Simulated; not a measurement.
# Fe4P2O10, PBE +U: a self-consistent calculation at fixed positions

Program: an electronic-structure code (development build), plane waves with its own PAW datasets. The cell matches entry 1545075 of the Crystallography Open Database, at 1.026 times its volume per atom.

## Input

Lengths are in Å, energies in eV and positions fractional. Keys for the starting density, mixing and convergence are left out.

```yaml
crystal:
  lattice:
    - [-2.70210772, 2.70210772, 6.30705321]
    - [2.70210772, -2.70210772, 6.30705321]
    - [2.70210772, 2.70210772, -6.30705321]
  atoms:
    - { symbol: Fe, position: [0.5, 0.5, 0.0], spin: 4.0 }
    - { symbol: Fe, position: [0.5, 0.0, 0.0], spin: -4.0 }
    - { symbol: Fe, position: [0.0, 0.5, 0.5], spin: 4.0 }
    - { symbol: Fe, position: [0.5, 0.5, 0.5], spin: -4.0 }
    - { symbol: P, position: [0.875, 0.125, 0.75] }
    - { symbol: P, position: [0.125, 0.875, 0.25] }
    - { symbol: O, position: [0.2947, 0.808, 0.4867] }
    - { symbol: O, position: [0.808, 0.8213, 0.5133] }
    - { symbol: O, position: [0.8213, 0.808, 0.0133] }
    - { symbol: O, position: [0.808, 0.2947, 0.9867] }
    - { symbol: O, position: [0.7053, 0.192, 0.5133] }
    - { symbol: O, position: [0.192, 0.7053, 0.0133] }
    - { symbol: O, position: [0.1787, 0.192, 0.9867] }
    - { symbol: O, position: [0.192, 0.1787, 0.4867] }
    - { symbol: O, position: [0.625, 0.375, 0.25] }
    - { symbol: O, position: [0.375, 0.625, 0.75] }
kpoints:
  mp_grid: { grid: [4, 4, 5], shift: [0.0, 0.0, 0.0] }
magnetization:
  spin_polarized: true
scf:
  occupations: { method: gaussian, width: 0.0232 }
hamiltonian:
  pseudopotentials: { kind: paw }
  xc: pbe
  hubbard:
    projectors: all-electron-ortho-atomic
    sites: [{ species: Fe, l: d, u: 5.27, j: 0.81 }]
basis:
  ecutwfc: 420
```

## Result

- Free energy: -25103.0014 eV per cell, -1568.9376 eV per atom (its zero depends on the PAW datasets)
- Energy extrapolated to zero smearing: -25103.0014 eV per cell
- Valence electrons: 134
- k-points at the start of the run: 42
- Spin: collinear
- Total spin moment of the cell: about 0.0 μB

Electrons near each atom are the smooth valence density's integral over a sphere (radii in Å: Fe 1.40, P 1.39, O 0.95). The spheres may overlap, only waves up to 11 Å⁻¹ are summed, and the values aren't ionic charges. The spin moments are the program's own, from other spheres that don't overlap.

| Atom | Electrons | Spin moment, μB |
|---|---|---|
| Fe 1 | 15.34 | 3.93 |
| Fe 2 | 15.54 | -3.53 |
| Fe 3 | 15.53 | 3.53 |
| Fe 4 | 15.34 | -3.93 |
| P 5 | 9.84 | 0.00 |
| P 6 | 9.84 | 0.00 |
| O 7 | 5.94 | -0.07 |
| O 8 | 5.94 | 0.06 |
| O 9 | 5.94 | -0.06 |
| O 10 | 5.94 | 0.07 |
| O 11 | 5.94 | -0.07 |
| O 12 | 5.94 | 0.07 |
| O 13 | 5.94 | -0.06 |
| O 14 | 5.94 | 0.06 |
| O 15 | 5.69 | 0.00 |
| O 16 | 5.69 | 0.00 |

Long-wave Fourier components of the smooth valence density, as its integral over the cell times exp(-iG·r), in electrons:

| h k l | d, Å | Re | Im |
|---|---|---|---|
| 0 1 0 | 4.968 | -21.0 | 0.00 |
| 0 1 -1 | 4.968 | 21.3 | 0.00 |
| 1 0 0 | 4.968 | -21.0 | 0.00 |
| 1 0 -1 | 4.968 | -21.3 | 0.00 |
| 1 -1 0 | 3.821 | -0.28 | 0.00 |
| 1 2 -2 | 3.319 | -35.3 | 0.00 |
| 1 2 -1 | 3.319 | -35.7 | 0.00 |
| 2 1 -2 | 3.319 | -35.3 | 0.00 |
| 2 1 -1 | 3.319 | 35.7 | 0.00 |
| 0 2 -1 | 3.268 | -15.2 | 0.00 |
| 1 1 0 | 3.268 | 14.9 | 0.00 |
| 1 1 -2 | 3.268 | -15.5 | 0.00 |
| 2 0 -1 | 3.268 | 15.2 | 0.00 |
| 2 2 -2 | 3.154 | 37.4 | 0.00 |

This state isn't known to be the ground state.
